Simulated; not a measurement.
# Se8Ir5Tl, r2SCAN: a self-consistent calculation at fixed positions

Program: an electronic-structure code (development build), plane waves with its own PAW datasets. The cell is a known structure type with other elements put in, then strained and with its atoms displaced. It was generated, and needn't be a real material.

## Input

Lengths are in Å, energies in eV and positions fractional. Keys for the starting density, mixing and convergence are left out.

```yaml
crystal:
  lattice:
    - [0.000379, 3.664256, 0.038014]
    - [9.929763, -1.831141, -0.020763]
    - [2.411545, -0.091238, -8.608587]
  atoms:
    - { symbol: Se, position: [0.947674, 0.849326, 0.682148] }
    - { symbol: Se, position: [0.059486, 0.144734, 0.344817] }
    - { symbol: Ir, position: [0.820409, 0.585798, 0.832389] }
    - { symbol: Ir, position: [0.205728, 0.406856, 0.1564] }
    - { symbol: Se, position: [0.664254, 0.335675, 0.009686] }
    - { symbol: Se, position: [0.342072, 0.663133, 0.988084] }
    - { symbol: Ir, position: [0.186362, 0.316574, 0.50342] }
    - { symbol: Ir, position: [0.837283, 0.699339, 0.479288] }
    - { symbol: Se, position: [0.576837, 0.170803, 0.667387] }
    - { symbol: Se, position: [0.417841, 0.829556, 0.318421] }
    - { symbol: Se, position: [0.280887, 0.523225, 0.655964] }
    - { symbol: Se, position: [0.75311, 0.467343, 0.341784] }
    - { symbol: Ir, position: [0.492611, 0.997404, 0.501319] }
    - { symbol: Tl, position: [0.021232, 0.005151, 0.99847] }
kpoints:
  mp_grid: { grid: [5, 2, 2], shift: [0.0, 0.5, 0.5] }
magnetization:
  spin_polarized: false
scf:
  occupations: { method: fermi_dirac }
  lower_state_search: "off"
hamiltonian:
  pseudopotentials: { kind: paw }
  xc: r2scan
basis:
  ecutwfc: 500
```

## Result

- Free energy: -115029.4398 eV per cell, -8216.3886 eV per atom (its zero depends on the PAW datasets)
- Energy extrapolated to zero smearing: -115029.3496 eV per cell
- Valence electrons: 226
- k-points at the start of the run: 10
- Spin: not polarised

Electrons near each atom are the smooth valence density's integral over a sphere (radii in Å: Se 1.40, Ir 1.40, Tl 1.40). The spheres may overlap, only waves up to 11 Å⁻¹ are summed, and the values aren't ionic charges.

| Atom | Electrons |
|---|---|
| Se 1 | 15.08 |
| Se 2 | 15.17 |
| Ir 3 | 15.99 |
| Ir 4 | 15.99 |
| Se 5 | 15.13 |
| Se 6 | 15.05 |
| Ir 7 | 16.01 |
| Ir 8 | 15.86 |
| Se 9 | 15.10 |
| Se 10 | 15.14 |
| Se 11 | 15.07 |
| Se 12 | 15.12 |
| Ir 13 | 15.97 |
| Tl 14 | 11.11 |

Long-wave Fourier components of the smooth valence density, as its integral over the cell times exp(-iG·r), in electrons:

| h k l | d, Å | Re | Im |
|---|---|---|---|
| 0 1 0 | 9.561 | -23.6 | -0.79 |
| 0 0 1 | 8.607 | -34.0 | -0.13 |
| 0 1 1 | 7.479 | -36.4 | 0.98 |
| 0 1 -1 | 5.680 | -5.87 | 1.29 |
| 0 2 0 | 4.781 | 5.40 | 3.49 |
| 0 2 1 | 4.760 | 32.4 | 1.93 |
| 0 1 2 | 4.393 | -11.6 | -4.56 |
| 0 0 2 | 4.303 | 23.0 | 3.07 |
| 0 2 -1 | 3.769 | -19.0 | -1.73 |
| 0 2 2 | 3.740 | 9.12 | -3.91 |
| 1 0 0 | 3.602 | 1.67 | -3.47 |
| 1 -1 0 | 3.594 | 3.37 | -2.67 |
| 0 1 -2 | 3.579 | 17.3 | -5.42 |
| 1 -1 -1 | 3.404 | -22.4 | -0.59 |

This state isn't known to be the ground state.
